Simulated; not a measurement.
# K2C2, PBE: a self-consistent calculation at fixed positions

Program: an electronic-structure code (development build), plane waves with its own PAW datasets. The cell is strained, with displaced atoms. It was generated, and needn't be a real material.

## Input

Lengths are in Å, energies in eV and positions fractional. Keys for the starting density, mixing and convergence are left out.

```yaml
crystal:
  lattice:
    - [-0.126257, 4.655942, -0.213023]
    - [4.158242, -2.437448, -0.012168]
    - [1.523324, 2.639243, -7.804167]
  atoms:
    - { symbol: K, position: [0.010141, 0.012211, 0.026965] }
    - { symbol: K, position: [0.993879, 0.524376, 0.526798] }
    - { symbol: C, position: [0.477252, 0.699979, 0.755988] }
    - { symbol: C, position: [0.429295, 0.222585, 0.282695] }
kpoints:
  mp_grid: { grid: [5, 5, 3], shift: [0.5, 0.0, 0.0] }
magnetization:
  spin_polarized: false
scf:
  occupations: { method: fermi_dirac }
  lower_state_search: "off"
hamiltonian:
  pseudopotentials: { kind: paw }
  xc: pbe
basis:
  ecutwfc: 420
```

## Result

- Free energy: -3565.8314 eV per cell, -891.4579 eV per atom (its zero depends on the PAW datasets)
- Energy extrapolated to zero smearing: -3565.6387 eV per cell
- Valence electrons: 26
- k-points at the start of the run: 38
- Spin: not polarised

Electrons near each atom are the smooth valence density's integral over a sphere (radii in Å: K 1.40, C 1.06). The spheres may overlap, only waves up to 11 Å⁻¹ are summed, and the values aren't ionic charges.

| Atom | Electrons |
|---|---|
| K 1 | 7.80 |
| K 2 | 7.81 |
| C 3 | 3.03 |
| C 4 | 3.02 |

Long-wave Fourier components of the smooth valence density, as its integral over the cell times exp(-iG·r), in electrons:

| h k l | d, Å | Re | Im |
|---|---|---|---|
| 0 0 1 | 7.623 | -0.66 | 0.07 |
| 1 -1 0 | 4.033 | 1.43 | -1.04 |
| 0 1 0 | 3.979 | -0.36 | 0.37 |
| 1 -1 1 | 3.956 | 6.52 | -0.41 |
| 1 0 1 | 3.951 | -0.51 | -0.69 |
| 0 1 1 | 3.924 | 6.11 | -4.13 |
| 0 0 2 | 3.812 | 5.99 | -2.66 |
| 1 0 0 | 3.602 | 6.56 | -1.69 |
| 1 0 2 | 3.420 | 15.6 | -3.58 |
| 1 -1 -1 | 3.271 | 15.0 | 3.67 |
| 0 1 -1 | 3.231 | 15.2 | 2.30 |
| 1 -1 2 | 3.151 | -0.47 | -0.88 |
| 0 1 2 | 3.145 | 1.25 | 0.35 |
| 1 0 -1 | 2.834 | 0.93 | -0.11 |

This state isn't known to be the ground state.
